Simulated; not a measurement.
# HoGe2, a composed functional: a self-consistent calculation at fixed positions

Program: an electronic-structure code (development build), plane waves with its own PAW datasets. The cell is a known structure type with other elements put in, at an estimated volume. It was generated, and needn't be a real material.

## Input

Lengths are in Å, energies in eV and positions fractional. Keys for the starting density, mixing and convergence are left out.

```yaml
crystal:
  lattice:
    - [2.192094, 3.796814, 0.0]
    - [-2.192094, 3.796814, 0.0]
    - [0.0, 0.0, 3.161858]
  atoms:
    - { symbol: Ho, position: [0.0, 0.0, 0.0] }
    - { symbol: Ge, position: [0.3333, 0.3334, 0.5] }
    - { symbol: Ge, position: [0.6666, 0.6667, 0.5] }
kpoints:
  mp_grid: { grid: [5, 5, 6], shift: [0.0, 0.0, 0.5] }
magnetization:
  spin_polarized: false
scf:
  occupations: { method: fermi_dirac }
  lower_state_search: "off"
hamiltonian:
  pseudopotentials: { kind: paw }
  xc:
    exchange: { pbe: { weight: 1.0, kappa: 0.996, mu: 0.1204 } }
    correlation: pbe
basis:
  ecutwfc: 420
```

## Result

- Free energy: -19685.0398 eV per cell, -6561.6799 eV per atom (its zero depends on the PAW datasets)
- Energy extrapolated to zero smearing: -19684.7581 eV per cell
- Valence electrons: 49
- k-points at the start of the run: 27
- Spin: not polarised

Electrons near each atom are the smooth valence density's integral over a sphere (radii in Å: Ho 1.40, Ge 1.40). The spheres may overlap, only waves up to 11 Å⁻¹ are summed, and the values aren't ionic charges.

| Atom | Electrons |
|---|---|
| Ho 1 | 19.24 |
| Ge 2 | 13.21 |
| Ge 3 | 13.21 |

Long-wave Fourier components of the smooth valence density, as its integral over the cell times exp(-iG·r), in electrons:

| h k l | d, Å | Re | Im |
|---|---|---|---|
| 0 1 0 | 3.797 | 4.78 | 0.00 |
| 1 0 0 | 3.797 | 4.78 | 0.00 |
| 1 1 0 | 3.797 | 4.79 | 0.00 |
| 0 0 1 | 3.162 | -5.85 | 0.00 |
| 0 1 1 | 2.430 | 19.9 | 0.00 |
| 0 1 -1 | 2.430 | 19.9 | 0.00 |
| 1 0 1 | 2.430 | 19.9 | 0.00 |
| 1 0 -1 | 2.430 | 19.9 | 0.00 |
| 1 1 1 | 2.430 | 19.9 | 0.00 |
| 1 1 -1 | 2.430 | 19.9 | 0.00 |
| 1 -1 0 | 2.192 | 26.0 | 0.01 |
| 1 2 0 | 2.192 | 26.0 | 0.00 |
| 2 1 0 | 2.192 | 26.0 | 0.00 |
| 0 2 0 | 1.898 | 1.86 | 0.00 |

This state isn't known to be the ground state.
